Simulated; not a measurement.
# Li2C, PBE: a self-consistent calculation at fixed positions

Program: an electronic-structure code (development build), plane waves with its own PAW datasets. The cell is a known structure type with other elements put in, then strained and with its atoms displaced. It was generated, and needn't be a real material.

## Input

Lengths are in Å, energies in eV and positions fractional. Keys for the starting density, mixing and convergence are left out.

```yaml
crystal:
  lattice:
    - [-0.00556, 2.406128, 2.411217]
    - [2.402299, -0.001548, 2.407205]
    - [2.399481, 2.399299, 0.00127]
  atoms:
    - { symbol: Li, position: [0.270659, 0.246296, 0.234603] }
    - { symbol: Li, position: [0.747756, 0.753518, 0.741255] }
    - { symbol: C, position: [0.034371, 0.971969, 0.033099] }
kpoints:
  mp_grid: { grid: [6, 6, 6], shift: [0.0, 0.5, 0.5] }
magnetization:
  spin_polarized: false
scf:
  occupations: { method: fermi_dirac }
  lower_state_search: "off"
hamiltonian:
  pseudopotentials: { kind: paw }
  xc: pbe
basis:
  ecutwfc: 420
```

## Result

- Free energy: -657.3019 eV per cell, -219.1006 eV per atom (its zero depends on the PAW datasets)
- Energy extrapolated to zero smearing: -657.2680 eV per cell
- Valence electrons: 10
- k-points at the start of the run: 108
- Spin: not polarised

Electrons near each atom are the smooth valence density's integral over a sphere (radii in Å: Li 1.40, C 1.06). The spheres may overlap, only waves up to 11 Å⁻¹ are summed, and the values aren't ionic charges.

| Atom | Electrons |
|---|---|
| Li 1 | 3.62 |
| Li 2 | 3.64 |
| C 3 | 3.48 |

Long-wave Fourier components of the smooth valence density, as its integral over the cell times exp(-iG·r), in electrons:

| h k l | d, Å | Re | Im |
|---|---|---|---|
| 1 0 0 | 2.784 | 1.81 | -0.46 |
| 0 1 0 | 2.777 | 2.18 | 0.39 |
| 1 1 1 | 2.775 | 2.16 | -0.55 |
| 0 0 1 | 2.773 | 2.15 | -0.46 |
| 1 1 0 | 2.409 | -1.64 | 0.12 |
| 0 1 1 | 2.404 | -1.65 | -0.31 |
| 1 0 1 | 2.404 | -1.79 | -0.77 |
| 2 1 1 | 1.703 | 3.29 | -0.43 |
| 1 -1 0 | 1.702 | 3.30 | -0.43 |
| 1 0 -1 | 1.702 | 3.32 | -0.36 |
| 1 2 1 | 1.700 | 3.38 | 0.00 |
| 0 1 -1 | 1.699 | 3.33 | 0.07 |
| 1 1 2 | 1.697 | 3.29 | -0.07 |
| 2 1 0 | 1.454 | 0.61 | -0.12 |

This state isn't known to be the ground state.
